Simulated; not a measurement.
# Bi2Cd2I2Se4, PBE: a self-consistent calculation at fixed positions

Program: an electronic-structure code (development build), plane waves with its own PAW datasets. The cell is disordered. It was generated, and needn't be a real material.

## Input

Lengths are in Å, energies in eV and positions fractional. Keys for the starting density, mixing and convergence are left out.

```yaml
crystal:
  lattice:
    - [7.314609, 0.400906, 0.836344]
    - [-0.185777, 7.158456, -0.571117]
    - [1.06322, 1.231161, 6.083975]
  atoms:
    - { symbol: Bi, position: [0.154413, 0.870549, 0.831516] }
    - { symbol: Bi, position: [0.263766, 0.747246, 0.308897] }
    - { symbol: Cd, position: [0.237168, 0.303294, 0.923322] }
    - { symbol: Cd, position: [0.836597, 0.248163, 0.69228] }
    - { symbol: I, position: [0.29737, 0.204629, 0.41078] }
    - { symbol: I, position: [0.805517, 0.325391, 0.197176] }
    - { symbol: Se, position: [0.629392, 0.975653, 0.10097] }
    - { symbol: Se, position: [0.845511, 0.754352, 0.357254] }
    - { symbol: Se, position: [0.77942, 0.654278, 0.846386] }
    - { symbol: Se, position: [0.519969, 0.51762, 0.546238] }
kpoints:
  mp_grid: { grid: [3, 3, 3], shift: [0.0, 0.0, 0.0] }
magnetization:
  spin_polarized: false
scf:
  occupations: { method: methfessel_paxton, width: 0.0839 }
  lower_state_search: "off"
hamiltonian:
  pseudopotentials: { kind: paw }
  xc: pbe
basis:
  ecutwfc: 420
```

## Result

- Free energy: -78201.3984 eV per cell, -7820.1398 eV per atom (its zero depends on the PAW datasets)
- Energy extrapolated to zero smearing: -78201.3982 eV per cell
- Valence electrons: 168
- k-points at the start of the run: 14
- Spin: not polarised

Electrons near each atom are the smooth valence density's integral over a sphere (radii in Å: Bi 1.40, Cd 1.40, I 1.40, Se 1.40). The spheres may overlap, only waves up to 11 Å⁻¹ are summed, and the values aren't ionic charges.

| Atom | Electrons |
|---|---|
| Bi 1 | 12.64 |
| Bi 2 | 12.65 |
| Cd 3 | 18.55 |
| Cd 4 | 18.52 |
| I 5 | 15.03 |
| I 6 | 15.01 |
| Se 7 | 14.71 |
| Se 8 | 14.69 |
| Se 9 | 14.66 |
| Se 10 | 14.75 |

Long-wave Fourier components of the smooth valence density, as its integral over the cell times exp(-iG·r), in electrons:

| h k l | d, Å | Re | Im |
|---|---|---|---|
| 0 1 0 | 7.136 | -7.76 | -10.5 |
| 1 0 0 | 7.061 | 4.24 | 12.7 |
| 0 0 1 | 5.993 | 0.44 | -1.25 |
| 1 0 1 | 5.398 | 9.14 | 12.9 |
| 1 -1 0 | 5.054 | 12.2 | -9.57 |
| 1 1 0 | 4.985 | -4.48 | -9.16 |
| 0 1 1 | 4.868 | 23.0 | -13.0 |
| 1 1 1 | 4.507 | -10.9 | 16.3 |
| 0 1 -1 | 4.354 | 2.23 | 6.95 |
| 1 -1 1 | 4.128 | -10.3 | 25.6 |
| 1 0 -1 | 4.033 | 7.48 | -8.55 |
| 1 -1 -1 | 3.644 | -13.3 | -3.79 |
| 0 2 0 | 3.568 | -45.8 | 11.3 |
| 2 0 0 | 3.530 | -56.4 | 18.1 |

This state isn't known to be the ground state.
